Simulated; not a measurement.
# AsH2, a composed functional: a self-consistent calculation at fixed positions

Program: an electronic-structure code (development build), plane waves with its own PAW datasets. The cell is a known structure type with other elements put in, then strained and with its atoms displaced. It was generated, and needn't be a real material.

## Input

Lengths are in Å, energies in eV and positions fractional. Keys for the starting density, mixing and convergence are left out.

```yaml
crystal:
  lattice:
    - [-0.145973, 2.464075, 2.41293]
    - [2.405073, -0.131424, 2.398381]
    - [2.385593, 2.430046, -0.111944]
  atoms:
    - { symbol: As, position: [0.982316, 0.979766, 0.027261] }
    - { symbol: H, position: [0.240023, 0.259791, 0.251878] }
    - { symbol: H, position: [0.760982, 0.736223, 0.756303] }
kpoints:
  mp_grid: { grid: [6, 6, 6], shift: [0.0, 0.5, 0.0] }
magnetization:
  spin_polarized: false
scf:
  occupations: { method: fermi_dirac, width: 0.0796 }
  lower_state_search: "off"
hamiltonian:
  pseudopotentials: { kind: paw }
  xc: { exchange: { rpw86: 0.3, b88: 0.7 }, correlation: lda }
basis:
  ecutwfc: 420
```

## Result

- Free energy: -4940.6335 eV per cell, -1646.8778 eV per atom (its zero depends on the PAW datasets)
- Energy extrapolated to zero smearing: -4940.6222 eV per cell
- Valence electrons: 17
- k-points at the start of the run: 108
- Spin: not polarised

Electrons near each atom are the smooth valence density's integral over a sphere (radii in Å: As 1.40, H 0.66). The spheres may overlap, only waves up to 11 Å⁻¹ are summed, and the values aren't ionic charges.

| Atom | Electrons |
|---|---|
| As 1 | 13.74 |
| H 2 | 0.61 |
| H 3 | 0.62 |

Long-wave Fourier components of the smooth valence density, as its integral over the cell times exp(-iG·r), in electrons:

| h k l | d, Å | Re | Im |
|---|---|---|---|
| 1 0 0 | 2.937 | 9.88 | 1.09 |
| 0 1 0 | 2.912 | 9.63 | 1.24 |
| 0 0 1 | 2.885 | 9.62 | -1.66 |
| 1 1 1 | 2.715 | 9.31 | 0.62 |
| 1 0 1 | 2.507 | 7.58 | -0.49 |
| 0 1 1 | 2.462 | 7.47 | -0.36 |
| 1 1 0 | 2.458 | 7.22 | 2.04 |
| 1 -1 0 | 1.819 | 7.23 | -0.11 |
| 0 1 -1 | 1.793 | 6.83 | 1.88 |
| 1 0 -1 | 1.788 | 6.84 | 1.77 |
| 2 1 1 | 1.720 | 6.66 | 1.05 |
| 1 1 2 | 1.700 | 6.63 | -0.66 |
| 1 2 1 | 1.695 | 6.52 | 1.13 |
| 1 -1 1 | 1.546 | 5.32 | -0.98 |

This state isn't known to be the ground state.
